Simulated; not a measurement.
# Cd2Mg2C4O12F, a composed functional: a self-consistent calculation at fixed positions

Program: an electronic-structure code (development build), plane waves with its own PAW datasets. The cell is a crystal's, with a point defect. It was generated, and needn't be a real material.

## Input

Lengths are in Å, energies in eV and positions fractional. Keys for the starting density, mixing and convergence are left out.

```yaml
crystal:
  lattice:
    - [4.891458, 2.834772, -5.351696]
    - [-2.438839, 4.231706, -0.004506]
    - [2.442172, 1.406814, 5.342845]
  atoms:
    - { symbol: Cd, position: [0.002866, 0.005929, 0.003793] }
    - { symbol: Cd, position: [0.497037, 0.51231, 0.49512] }
    - { symbol: Mg, position: [0.005198, 0.509503, 0.50903] }
    - { symbol: Mg, position: [0.502369, 0.995679, 0.999132] }
    - { symbol: C, position: [0.252324, 0.495416, 0.989847] }
    - { symbol: C, position: [0.760005, 0.993244, 0.488205] }
    - { symbol: C, position: [0.235245, 0.001777, 0.508483] }
    - { symbol: C, position: [0.741815, 0.495884, 0.007549] }
    - { symbol: O, position: [0.46741, 0.233178, 0.297489] }
    - { symbol: O, position: [0.961348, 0.731039, 0.798394] }
    - { symbol: O, position: [0.236595, 0.008086, 0.072798] }
    - { symbol: O, position: [0.737532, 0.501874, 0.579073] }
    - { symbol: O, position: [0.462772, 0.770113, 0.301659] }
    - { symbol: O, position: [0.962966, 0.277645, 0.799911] }
    - { symbol: O, position: [0.037563, 0.267577, 0.211958] }
    - { symbol: O, position: [0.536019, 0.764552, 0.700833] }
    - { symbol: O, position: [0.258363, 0.507421, 0.421382] }
    - { symbol: O, position: [0.765024, 0.012887, 0.929404] }
    - { symbol: O, position: [0.033122, 0.733011, 0.200997] }
    - { symbol: O, position: [0.538924, 0.223165, 0.703643] }
    - { symbol: F, position: [0.288, 0.288492, 0.747366] }
kpoints:
  mp_grid: { grid: [3, 4, 3], shift: [0.0, 0.5, 0.0] }
magnetization:
  spin_polarized: false
scf:
  occupations: { method: fermi_dirac, width: 0.0683 }
  lower_state_search: "off"
hamiltonian:
  pseudopotentials: { kind: paw }
  xc: { exchange: r2scan, correlation: pbe }
basis:
  ecutwfc: 500
```

## Result

- Free energy: -28952.7157 eV per cell, -1378.7007 eV per atom (its zero depends on the PAW datasets)
- Energy extrapolated to zero smearing: -28952.6481 eV per cell
- Valence electrons: 155
- k-points at the start of the run: 18
- Spin: not polarised

Electrons near each atom are the smooth valence density's integral over a sphere (radii in Å: Cd 1.40, Mg 1.40, C 1.06, O 0.95, F 0.96). The spheres may overlap, only waves up to 11 Å⁻¹ are summed, and the values aren't ionic charges.

| Atom | Electrons |
|---|---|
| Cd 1 | 21.98 |
| Cd 2 | 22.03 |
| Mg 3 | 9.01 |
| Mg 4 | 8.98 |
| C 5 | 2.78 |
| C 6 | 2.73 |
| C 7 | 2.75 |
| C 8 | 2.72 |
| O 9 | 5.63 |
| O 10 | 5.63 |
| O 11 | 5.67 |
| O 12 | 5.60 |
| O 13 | 5.74 |
| O 14 | 5.64 |
| O 15 | 5.65 |
| O 16 | 5.71 |
| O 17 | 5.64 |
| O 18 | 5.63 |
| O 19 | 5.65 |
| O 20 | 5.56 |
| F 21 | 6.67 |

Long-wave Fourier components of the smooth valence density, as its integral over the cell times exp(-iG·r), in electrons:

| h k l | d, Å | Re | Im |
|---|---|---|---|
| 1 0 0 | 7.497 | -1.02 | -7.02 |
| 0 0 1 | 5.818 | -0.16 | 5.93 |
| 1 0 -1 | 5.346 | 43.2 | 1.79 |
| 0 1 0 | 4.884 | -1.56 | -5.13 |
| 1 1 0 | 4.096 | 7.34 | 1.58 |
| 1 0 1 | 4.093 | 16.3 | -0.48 |
| 1 -1 0 | 4.088 | 18.3 | 1.95 |
| 2 0 0 | 3.749 | 46.1 | 1.50 |
| 0 1 -1 | 3.741 | 45.7 | -0.79 |
| 0 1 1 | 3.740 | 57.0 | -4.94 |
| 2 0 -1 | 3.627 | 2.50 | 5.41 |
| 1 1 -1 | 3.609 | 2.35 | 6.28 |
| 1 -1 -1 | 3.603 | -0.51 | -5.17 |
| 1 1 1 | 3.139 | -2.02 | -6.65 |

This state isn't known to be the ground state.
